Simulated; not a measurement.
# ThS, PBE: a self-consistent calculation at fixed positions

Program: an electronic-structure code (development build), plane waves with its own PAW datasets. The cell matches entry 1538652 of the Crystallography Open Database, at 1.046 times its volume per atom.

## Input

Lengths are in Å, energies in eV and positions fractional. Keys for the starting density, mixing and convergence are left out.

```yaml
crystal:
  lattice:
    - [0.0, 2.878328, 2.878328]
    - [2.878328, 0.0, 2.878328]
    - [2.878328, 2.878328, 0.0]
  atoms:
    - { symbol: Th, position: [0.0, 0.0, 0.0] }
    - { symbol: S, position: [0.5, 0.5, 0.5] }
kpoints:
  mp_grid: { grid: [5, 5, 5], shift: [0.0, 0.0, 0.0] }
magnetization:
  spin_polarized: false
scf:
  occupations: { method: fermi_dirac }
  lower_state_search: "off"
hamiltonian:
  pseudopotentials: { kind: paw }
  xc: pbe
basis:
  ecutwfc: 420
```

## Result

- Free energy: -14139.4172 eV per cell, -7069.7086 eV per atom (its zero depends on the PAW datasets)
- Energy extrapolated to zero smearing: -14139.3826 eV per cell
- Valence electrons: 18
- k-points at the start of the run: 10
- Spin: not polarised

Electrons near each atom are the smooth valence density's integral over a sphere (radii in Å: Th 1.40, S 1.32). The spheres may overlap, only waves up to 11 Å⁻¹ are summed, and the values aren't ionic charges.

| Atom | Electrons |
|---|---|
| Th 1 | 8.61 |
| S 2 | 5.55 |

Long-wave Fourier components of the smooth valence density, as its integral over the cell times exp(-iG·r), in electrons:

| h k l | d, Å | Re | Im |
|---|---|---|---|
| 0 0 1 | 3.324 | 1.55 | 0.00 |
| 0 1 0 | 3.324 | 1.55 | 0.00 |
| 1 0 0 | 3.324 | 1.55 | 0.00 |
| 1 1 1 | 3.324 | 1.55 | 0.00 |
| 0 1 1 | 2.878 | 5.91 | 0.00 |
| 1 0 1 | 2.878 | 5.91 | 0.00 |
| 1 1 0 | 2.878 | 5.91 | 0.00 |
| 1 2 1 | 2.035 | 2.04 | 0.00 |
| 2 1 1 | 2.035 | 2.04 | 0.00 |
| 0 1 -1 | 2.035 | 2.04 | 0.00 |
| 1 0 -1 | 2.035 | 2.04 | 0.00 |
| 1 1 2 | 2.035 | 2.04 | 0.00 |
| 1 -1 0 | 2.035 | 2.04 | 0.00 |
| 0 1 2 | 1.736 | 0.08 | 0.00 |

This state isn't known to be the ground state.
